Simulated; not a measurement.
# Ta2O5, a composed functional: a self-consistent calculation at fixed positions

Program: an electronic-structure code (development build), plane waves with its own PAW datasets. The cell is strained, with displaced atoms. It was generated, and needn't be a real material.

## Input

Lengths are in Å, energies in eV and positions fractional. Keys for the starting density, mixing and convergence are left out.

```yaml
crystal:
  lattice:
    - [2.59810408, 2.33818953, -0.00235754]
    - [2.60408756, -2.3448429, 0.00013702]
    - [1.82253276, 0.00062396, -5.52368148]
  atoms:
    - { symbol: Ta, position: [0.21910774, 0.21593306, 0.73050961] }
    - { symbol: Ta, position: [0.77959293, 0.78459727, 0.26716996] }
    - { symbol: O, position: [0.35427394, 0.02201321, 0.06633348] }
    - { symbol: O, position: [0.97388327, 0.6480491, 0.93626675] }
    - { symbol: O, position: [0.76727991, 0.40204085, 0.6817248] }
    - { symbol: O, position: [0.59887104, 0.23180492, 0.32329635] }
    - { symbol: O, position: [0.20566222, 0.80172942, 0.50188353] }
kpoints:
  mp_grid: { grid: [5, 5, 3], shift: [0.5, 0.0, 0.5] }
magnetization:
  spin_polarized: false
scf:
  occupations: { method: fermi_dirac, width: 0.0302 }
  lower_state_search: "off"
hamiltonian:
  pseudopotentials: { kind: paw }
  xc: { exchange: { slater: 0.78, b88: 0.22 }, correlation: lyp }
basis:
  ecutwfc: 420
```

## Result

- Free energy: -22100.3362 eV per cell, -3157.1909 eV per atom (its zero depends on the PAW datasets)
- Energy extrapolated to zero smearing: -22100.3362 eV per cell
- Valence electrons: 56
- k-points at the start of the run: 38
- Spin: not polarised

Electrons near each atom are the smooth valence density's integral over a sphere (radii in Å: Ta 1.40, O 0.95). The spheres may overlap, only waves up to 11 Å⁻¹ are summed, and the values aren't ionic charges.

| Atom | Electrons |
|---|---|
| Ta 1 | 12.14 |
| Ta 2 | 12.18 |
| O 3 | 5.74 |
| O 4 | 5.74 |
| O 5 | 5.99 |
| O 6 | 5.99 |
| O 7 | 5.79 |

Long-wave Fourier components of the smooth valence density, as its integral over the cell times exp(-iG·r), in electrons:

| h k l | d, Å | Re | Im |
|---|---|---|---|
| 0 0 1 | 5.523 | -2.35 | 0.04 |
| 0 1 0 | 3.403 | 3.17 | 0.21 |
| 1 0 0 | 3.394 | 2.49 | -0.07 |
| 0 1 1 | 3.224 | 11.1 | -5.18 |
| 1 0 1 | 3.219 | 11.4 | 5.63 |
| 0 0 2 | 2.761 | -6.62 | -0.20 |
| 0 1 -1 | 2.653 | -6.71 | 7.69 |
| 1 0 -1 | 2.647 | -6.39 | -7.23 |
| 1 1 1 | 2.576 | -1.64 | 0.24 |
| 1 1 0 | 2.470 | -7.04 | -0.23 |
| 0 1 2 | 2.414 | -1.54 | 7.48 |
| 1 0 2 | 2.413 | -2.07 | -7.71 |
| 1 -1 0 | 2.341 | -2.16 | -13.9 |
| 1 1 2 | 2.219 | -3.47 | 0.17 |

This state isn't known to be the ground state.
